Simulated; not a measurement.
# Rh6As4Yb, r2SCAN +U: a self-consistent calculation at fixed positions

Program: an electronic-structure code (development build), plane waves with its own PAW datasets. The cell matches entry 1522257 of the Crystallography Open Database, at 1.036 times its volume per atom.

## Input

Lengths are in Å, energies in eV and positions fractional. Keys for the starting density, mixing and convergence are left out.

```yaml
crystal:
  lattice:
    - [7.2918078, 0.0, 0.0]
    - [-3.6459039, 6.31489175, 0.0]
    - [0.0, 0.0, 3.79870198]
  atoms:
    - { symbol: Rh, position: [0.1996, 0.8004, 0.5] }
    - { symbol: Rh, position: [0.6008, 0.8004, 0.5] }
    - { symbol: Rh, position: [0.1996, 0.3992, 0.5] }
    - { symbol: As, position: [0.8119, 0.1881, 0.5] }
    - { symbol: As, position: [0.3762, 0.1881, 0.5] }
    - { symbol: As, position: [0.8119, 0.6238, 0.5] }
    - { symbol: As, position: [0.3333, 0.6667, 0.0] }
    - { symbol: Yb, position: [0.0, 0.0, 0.0] }
    - { symbol: Rh, position: [0.5345, 0.4655, 0.0] }
    - { symbol: Rh, position: [0.931, 0.4655, 0.0] }
    - { symbol: Rh, position: [0.5345, 0.069, 0.0] }
kpoints:
  mp_grid: { grid: [3, 3, 5], shift: [0.0, 0.0, 0.0] }
magnetization:
  spin_polarized: false
scf:
  occupations: { method: fermi_dirac, width: 0.0116 }
hamiltonian:
  pseudopotentials: { kind: paw }
  xc: r2scan
  hubbard:
    projectors: all-electron-ortho-atomic
    sites: [{ species: Yb, l: f, u: 4.74, j: 0.46 }]
basis:
  ecutwfc: 500
```

## Result

- Free energy: -71763.3824 eV per cell, -6523.9439 eV per atom (its zero depends on the PAW datasets)
- Energy extrapolated to zero smearing: -71763.3789 eV per cell
- Valence electrons: 186
- k-points at the start of the run: 12
- Spin: not polarised

Electrons near each atom are the smooth valence density's integral over a sphere (radii in Å: Rh 1.40, As 1.40, Yb 1.40). The spheres may overlap, only waves up to 11 Å⁻¹ are summed, and the values aren't ionic charges.

| Atom | Electrons |
|---|---|
| Rh 1 | 16.47 |
| Rh 2 | 16.47 |
| Rh 3 | 16.47 |
| As 4 | 14.40 |
| As 5 | 14.40 |
| As 6 | 14.40 |
| As 7 | 14.58 |
| Yb 8 | 22.16 |
| Rh 9 | 16.37 |
| Rh 10 | 16.37 |
| Rh 11 | 16.37 |

Eigenvalues of the Hubbard occupation matrices (for one spin):

- Yb 8 4f: 0.99 0.99 0.99 0.99 0.99 1.00 1.00

Long-wave Fourier components of the smooth valence density, as its integral over the cell times exp(-iG·r), in electrons:

| h k l | d, Å | Re | Im |
|---|---|---|---|
| 1 0 0 | 6.315 | -3.12 | -3.14 |
| 0 1 0 | 6.315 | -3.12 | 3.14 |
| 1 -1 0 | 6.315 | -3.13 | 3.14 |
| 0 0 1 | 3.799 | -4.36 | 0.00 |
| 1 1 0 | 3.646 | 4.99 | 0.00 |
| 2 -1 0 | 3.646 | 4.99 | 0.01 |
| 1 -2 0 | 3.646 | 4.99 | 0.01 |
| 1 0 1 | 3.255 | 1.57 | 3.46 |
| 1 0 -1 | 3.255 | 1.57 | 3.46 |
| 0 1 1 | 3.255 | 1.57 | -3.46 |
| 0 1 -1 | 3.255 | 1.57 | -3.46 |
| 1 -1 1 | 3.255 | 1.57 | -3.47 |
| 1 -1 -1 | 3.255 | 1.57 | -3.47 |
| 2 0 0 | 3.157 | 10.0 | 8.95 |

This state isn't known to be the ground state.
